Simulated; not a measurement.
# ErSi2Ru2, LDA with spin-orbit coupling: a self-consistent calculation at fixed positions

Program: an electronic-structure code (development build), plane waves with its own PAW datasets. The cell is a known structure type with other elements put in, at an estimated volume. It was generated, and needn't be a real material.

## Input

Lengths are in Å, energies in eV and positions fractional. Keys for the starting density, mixing and convergence are left out.

```yaml
crystal:
  lattice:
    - [0.0, 4.144887, 0.0]
    - [4.144887, 0.0, 0.0]
    - [2.072444, 2.072444, -4.7371]
  atoms:
    - { symbol: Er, position: [0.0, 0.0, 0.0], spin: 3, spin_axis: [0.01637, -0.90046, -0.43463] }
    - { symbol: Si, position: [0.375, 0.375, 0.25] }
    - { symbol: Si, position: [0.625, 0.625, 0.75] }
    - { symbol: Ru, position: [0.75, 0.25, 0.5], spin: 2, spin_axis: [0.01637, -0.90046, -0.43463] }
    - { symbol: Ru, position: [0.25, 0.75, 0.5], spin: 2, spin_axis: [0.01637, -0.90046, -0.43463] }
kpoints:
  mp_grid: { grid: [5, 5, 4], shift: [0.5, 0.5, 0.5] }
magnetization:
  noncollinear: true
  spin_orbit: true
scf:
  occupations: { method: fermi_dirac }
hamiltonian:
  pseudopotentials: { kind: paw_fr }
  xc: lda
basis:
  ecutwfc: 420
```

## Result

- Free energy: -24617.5292 eV per cell, -4923.5058 eV per atom (its zero depends on the PAW datasets)
- Energy extrapolated to zero smearing: -24617.3663 eV per cell
- Valence electrons: 62
- k-points at the start of the run: 50
- Spin: spinor wavefunctions
- Total spin moment of the cell: about (-1.4, -1.4, -1.4) μB

Electrons near each atom are the smooth valence density's integral over a sphere (radii in Å: Er 1.40, Si 1.40, Ru 1.40). The spheres may overlap, only waves up to 11 Å⁻¹ are summed, and the values aren't ionic charges. The spin moments are the program's own, under a smooth weight round each atom that overlaps its neighbours', so an atom can show some of a neighbour's spin and they needn't add up to the total.

| Atom | Electrons | Spin moment (x, y, z), μB |
|---|---|---|
| Er 1 | 19.95 | -1.30, -1.30, -1.38 |
| Si 2 | 4.02 | 0.00, 0.00, 0.00 |
| Si 3 | 4.02 | 0.00, 0.00, 0.00 |
| Ru 4 | 15.48 | -0.01, -0.01, -0.01 |
| Ru 5 | 15.48 | -0.01, -0.01, -0.01 |

Long-wave Fourier components of the smooth valence density, as its integral over the cell times exp(-iG·r), in electrons:

| h k l | d, Å | Re | Im |
|---|---|---|---|
| 0 0 1 | 4.737 | -7.86 | 0.00 |
| 0 1 1 | 3.797 | 13.9 | 0.00 |
| 1 0 1 | 3.797 | 13.9 | 0.00 |
| 0 1 0 | 3.797 | 13.9 | 0.00 |
| 1 0 0 | 3.797 | 13.9 | 0.00 |
| 1 -1 0 | 2.931 | -2.63 | 0.00 |
| 1 1 1 | 2.931 | -2.63 | 0.00 |
| 0 1 2 | 2.512 | 13.5 | 0.00 |
| 1 0 2 | 2.512 | 13.5 | 0.00 |
| 0 1 -1 | 2.512 | 13.5 | 0.00 |
| 1 0 -1 | 2.512 | 13.5 | 0.00 |
| 1 1 2 | 2.492 | 28.4 | 0.00 |
| 1 -1 1 | 2.492 | 28.4 | 0.00 |
| 1 -1 -1 | 2.492 | 28.4 | 0.00 |

This state isn't known to be the ground state. An open f shell has many self-consistent states, and a run often ends in a higher one.
